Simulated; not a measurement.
# K4Si4, r2SCAN: a self-consistent calculation at fixed positions

Program: an electronic-structure code (development build), plane waves with its own PAW datasets. The cell is a slab in vacuum. It was generated, and needn't be a real material.

## Input

Lengths are in Å, energies in eV and positions fractional. Keys for the starting density, mixing and convergence are left out.

```yaml
crystal:
  lattice:
    - [8.637019, 0.0, 0.0]
    - [-1.411217, -7.399, 0.0]
    - [0.0, 0.0, 16.838141]
  atoms:
    - { symbol: K, position: [0.866759, 0.075397, 0.096801] }
    - { symbol: K, position: [0.456274, 0.761417, 0.170741] }
    - { symbol: Si, position: [0.129141, 0.760696, 0.13006] }
    - { symbol: Si, position: [0.498276, 0.098842, 0.055862] }
    - { symbol: Si, position: [0.233526, 0.101014, 0.148055] }
    - { symbol: Si, position: [0.83608, 0.654832, 0.22536] }
    - { symbol: K, position: [0.771826, 0.526436, 0.026539] }
    - { symbol: K, position: [0.269429, 0.401145, 0.007936] }
kpoints:
  mp_grid: { grid: [2, 3, 1], shift: [0.0, 0.5, 0.0] }
magnetization:
  spin_polarized: false
scf:
  occupations: { method: gaussian, width: 0.2371 }
  lower_state_search: "off"
hamiltonian:
  pseudopotentials: { kind: paw }
  xc: r2scan
basis:
  ecutwfc: 500
```

## Result

- Free energy: -8719.0449 eV per cell, -1089.8806 eV per atom (its zero depends on the PAW datasets)
- Energy extrapolated to zero smearing: -8718.9441 eV per cell
- Valence electrons: 52
- k-points at the start of the run: 4
- Spin: not polarised

Electrons near each atom are the smooth valence density's integral over a sphere (radii in Å: K 1.40, Si 1.40). The spheres may overlap, only waves up to 11 Å⁻¹ are summed, and the values aren't ionic charges.

| Atom | Electrons |
|---|---|
| K 1 | 7.83 |
| K 2 | 7.86 |
| Si 3 | 2.88 |
| Si 4 | 2.83 |
| Si 5 | 2.89 |
| Si 6 | 2.66 |
| K 7 | 7.81 |
| K 8 | 7.82 |

Long-wave Fourier components of the smooth valence density, as the integral over the cell of the density times exp(-iG·r), in electrons:

| h k l | d, Å | Re | Im |
|---|---|---|---|
| 0 0 1 | 16.838 | 37.8 | -25.9 |
| 1 0 0 | 8.484 | -1.33 | 0.65 |
| 0 0 2 | 8.419 | 12.2 | -28.2 |
| 1 0 1 | 7.577 | 0.17 | 1.20 |
| 1 0 -1 | 7.577 | -1.24 | -0.55 |
| 0 1 0 | 7.399 | -2.60 | 3.10 |
| 0 1 1 | 6.774 | 3.71 | -6.68 |
| 0 1 -1 | 6.774 | -11.1 | 1.33 |
| 1 -1 0 | 6.179 | 3.28 | 2.95 |
| 1 0 2 | 5.976 | 2.32 | 1.25 |
| 1 0 -2 | 5.976 | 0.64 | 0.95 |
| 1 -1 1 | 5.801 | 5.73 | 2.54 |
| 1 -1 -1 | 5.801 | 0.54 | 2.05 |
| 0 0 3 | 5.613 | -0.22 | -14.2 |

This state isn't known to be the ground state.
